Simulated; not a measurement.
# Li2B2H8, PBE: a self-consistent calculation at fixed positions

Program: an electronic-structure code (development build), plane waves with its own PAW datasets. The cell is disordered. It was generated, and needn't be a real material.

## Input

Lengths are in Å, energies in eV and positions fractional. Keys for the starting density, mixing and convergence are left out.

```yaml
crystal:
  lattice:
    - [4.219654, 0.19711, -0.334336]
    - [0.351048, 4.759278, -0.329358]
    - [-0.072708, -1.057614, 6.161186]
  atoms:
    - { symbol: Li, position: [0.230594, 0.139127, 0.139648] }
    - { symbol: Li, position: [0.249184, 0.507007, 0.609845] }
    - { symbol: B, position: [0.084745, 0.636096, 0.032501] }
    - { symbol: B, position: [0.63381, 0.406813, 0.972443] }
    - { symbol: H, position: [0.788499, 0.297339, 0.665573] }
    - { symbol: H, position: [0.002314, 0.968455, 0.574568] }
    - { symbol: H, position: [0.700599, 0.853608, 0.909598] }
    - { symbol: H, position: [0.687889, 0.01609, 0.71769] }
    - { symbol: H, position: [0.493376, 0.983101, 0.447163] }
    - { symbol: H, position: [0.366162, 0.691768, 0.313299] }
    - { symbol: H, position: [0.705705, 0.214058, 0.408004] }
    - { symbol: H, position: [0.883719, 0.901782, 0.321544] }
kpoints:
  mp_grid: { grid: [4, 4, 3], shift: [0.5, 0.0, 0.0] }
magnetization:
  spin_polarized: false
scf:
  occupations: { method: methfessel_paxton, width: 0.0584 }
  lower_state_search: "off"
hamiltonian:
  pseudopotentials: { kind: paw }
  xc: pbe
basis:
  ecutwfc: 420
```

## Result

- Free energy: -834.6609 eV per cell, -69.5551 eV per atom (its zero depends on the PAW datasets)
- Energy extrapolated to zero smearing: -834.6607 eV per cell
- Valence electrons: 20
- k-points at the start of the run: 24
- Spin: not polarised

Electrons near each atom are the smooth valence density's integral over a sphere (radii in Å: Li 1.40, B 1.15, H 0.66). The spheres may overlap, only waves up to 11 Å⁻¹ are summed, and the values aren't ionic charges.

| Atom | Electrons |
|---|---|
| Li 1 | 2.44 |
| Li 2 | 2.34 |
| B 3 | 2.12 |
| B 4 | 2.05 |
| H 5 | 0.51 |
| H 6 | 0.51 |
| H 7 | 0.48 |
| H 8 | 0.47 |
| H 9 | 0.50 |
| H 10 | 0.49 |
| H 11 | 0.50 |
| H 12 | 0.48 |

Long-wave Fourier components of the smooth valence density, as its integral over the cell times exp(-iG·r), in electrons:

| h k l | d, Å | Re | Im |
|---|---|---|---|
| 0 0 1 | 6.059 | 1.41 | -0.29 |
| 0 1 0 | 4.621 | -0.58 | -0.66 |
| 1 0 0 | 4.194 | 0.17 | -0.90 |
| 0 1 -1 | 4.160 | -1.91 | 1.99 |
| 1 0 -1 | 3.567 | 2.34 | 0.32 |
| 1 0 1 | 3.340 | -1.34 | -0.09 |
| 0 1 1 | 3.327 | -1.06 | -1.74 |
| 1 1 0 | 3.282 | 1.10 | 2.82 |
| 1 1 -1 | 3.190 | 0.50 | -2.28 |
| 0 0 2 | 3.029 | 2.01 | -2.49 |
| 1 -1 0 | 2.955 | -0.36 | 0.60 |
| 0 1 -2 | 2.848 | 0.13 | -0.81 |
| 1 -1 1 | 2.763 | -0.74 | -3.89 |
| 1 1 1 | 2.655 | -3.19 | -0.92 |

This state isn't known to be the ground state.
